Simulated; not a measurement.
# N8, a composed functional: a self-consistent calculation at fixed positions

Program: an electronic-structure code (development build), plane waves with its own PAW datasets. The cell is strained, with displaced atoms. It was generated, and needn't be a real material.

## Input

Lengths are in Å, energies in eV and positions fractional. Keys for the starting density, mixing and convergence are left out.

```yaml
crystal:
  lattice:
    - [5.78094298, -0.00764105, -0.0720263]
    - [-0.00764105, 5.71918638, 0.04684214]
    - [-0.0720263, 0.04684214, 5.72641847]
  atoms:
    - { symbol: "N", position: [0.06260183, 0.06684768, 0.05741446] }
    - { symbol: "N", position: [0.46805599, 0.94707745, 0.57286004] }
    - { symbol: "N", position: [0.56216277, 0.45524425, 0.95845112] }
    - { symbol: "N", position: [0.93349567, 0.55460407, 0.44514486] }
    - { symbol: "N", position: [0.96246153, 0.93967821, 0.94496991] }
    - { symbol: "N", position: [0.55105588, 0.07494917, 0.45012707] }
    - { symbol: "N", position: [0.44598855, 0.53764861, 0.04532832] }
    - { symbol: "N", position: [0.0567438, 0.43044453, 0.55382048] }
kpoints:
  mp_grid: { grid: [3, 3, 3], shift: [0.0, 0.5, 0.5] }
magnetization:
  spin_polarized: false
scf:
  occupations: { method: fermi_dirac }
  lower_state_search: "off"
hamiltonian:
  pseudopotentials: { kind: paw }
  xc: { exchange: r2scan, correlation: pbe }
basis:
  ecutwfc: 500
```

## Result

- Free energy: -3076.7364 eV per cell, -384.5921 eV per atom (its zero depends on the PAW datasets)
- Energy extrapolated to zero smearing: -3076.7364 eV per cell
- Valence electrons: 40
- k-points at the start of the run: 14
- Spin: not polarised

Electrons near each atom are the smooth valence density's integral over a sphere (radii in Å: N 1.02). The spheres may overlap, only waves up to 11 Å⁻¹ are summed, and the values aren't ionic charges.

| Atom | Electrons |
|---|---|
| N 1 | 5.44 |
| N 2 | 5.46 |
| N 3 | 6.07 |
| N 4 | 5.29 |
| N 5 | 5.44 |
| N 6 | 5.46 |
| N 7 | 6.07 |
| N 8 | 5.29 |

Long-wave Fourier components of the smooth valence density, as its integral over the cell times exp(-iG·r), in electrons:

| h k l | d, Å | Re | Im |
|---|---|---|---|
| 1 0 0 | 5.780 | -0.26 | 0.31 |
| 0 0 1 | 5.724 | 0.36 | 0.40 |
| 0 1 0 | 5.719 | -0.52 | -1.29 |
| 1 0 -1 | 4.119 | -0.03 | -0.62 |
| 0 1 1 | 4.079 | -1.09 | 1.28 |
| 1 -1 0 | 4.070 | 0.85 | -0.74 |
| 1 1 0 | 4.060 | -0.17 | -0.43 |
| 1 0 1 | 4.017 | 0.12 | -1.44 |
| 0 1 -1 | 4.013 | 0.22 | -0.14 |
| 1 -1 -1 | 3.364 | 23.7 | -0.04 |
| 1 1 -1 | 3.321 | 22.9 | -0.24 |
| 1 1 1 | 3.303 | 23.3 | -1.26 |
| 1 -1 1 | 3.272 | 22.0 | -1.24 |
| 2 0 0 | 2.890 | 19.3 | -1.40 |

This state isn't known to be the ground state.
